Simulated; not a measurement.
# Fe2Sn4, PBE: a self-consistent calculation at fixed positions

Program: an electronic-structure code (development build), plane waves with its own PAW datasets. The cell is a known structure type with other elements put in, at an estimated volume. It was generated, and needn't be a real material.

## Input

Lengths are in Å, energies in eV and positions fractional. Keys for the starting density, mixing and convergence are left out.

```yaml
crystal:
  lattice:
    - [0.0, 0.0, 5.345492]
    - [3.275872, -3.275872, 2.672746]
    - [3.275872, 3.275872, -2.672746]
  atoms:
    - { symbol: Fe, position: [0.25, 0.0, 0.0] }
    - { symbol: Fe, position: [0.75, 0.0, 0.0] }
    - { symbol: Sn, position: [0.16143, 0.17714, 0.5] }
    - { symbol: Sn, position: [0.33857, 0.5, 0.17714] }
    - { symbol: Sn, position: [0.83857, 0.82286, 0.5] }
    - { symbol: Sn, position: [0.66143, 0.5, 0.82286] }
kpoints:
  mp_grid: { grid: [4, 4, 4], shift: [0.0, 0.5, 0.5] }
magnetization:
  spin_polarized: false
scf:
  occupations: { method: fermi_dirac }
  lower_state_search: "off"
hamiltonian:
  pseudopotentials: { kind: paw }
  xc: pbe
basis:
  ecutwfc: 420
```

## Result

- Free energy: -33057.2407 eV per cell, -5509.5401 eV per atom (its zero depends on the PAW datasets)
- Energy extrapolated to zero smearing: -33057.1193 eV per cell
- Valence electrons: 88
- k-points at the start of the run: 11
- Spin: not polarised

Electrons near each atom are the smooth valence density's integral over a sphere (radii in Å: Fe 1.40, Sn 1.40). The spheres may overlap, only waves up to 11 Å⁻¹ are summed, and the values aren't ionic charges.

| Atom | Electrons |
|---|---|
| Fe 1 | 15.69 |
| Fe 2 | 15.69 |
| Sn 3 | 12.28 |
| Sn 4 | 12.28 |
| Sn 5 | 12.28 |
| Sn 6 | 12.28 |

Long-wave Fourier components of the smooth valence density, as its integral over the cell times exp(-iG·r), in electrons:

| h k l | d, Å | Re | Im |
|---|---|---|---|
| 0 0 1 | 4.633 | 15.5 | 0.00 |
| 0 1 0 | 4.633 | 15.5 | 0.00 |
| 0 1 1 | 3.276 | 8.67 | 0.00 |
| 0 1 -1 | 3.276 | 8.67 | 0.00 |
| 2 1 -1 | 2.673 | 7.91 | 0.00 |
| 1 0 1 | 2.569 | -21.4 | 0.00 |
| 1 0 -2 | 2.569 | 21.4 | 0.00 |
| 1 1 1 | 2.569 | 21.4 | 0.00 |
| 1 1 -2 | 2.569 | -21.4 | 0.00 |
| 1 2 0 | 2.569 | -21.4 | 0.00 |
| 1 2 -1 | 2.569 | 21.4 | 0.00 |
| 1 -1 0 | 2.569 | 21.4 | 0.00 |
| 1 -1 -1 | 2.569 | -21.4 | 0.00 |
| 0 0 2 | 2.316 | 23.9 | 0.00 |

This state isn't known to be the ground state.
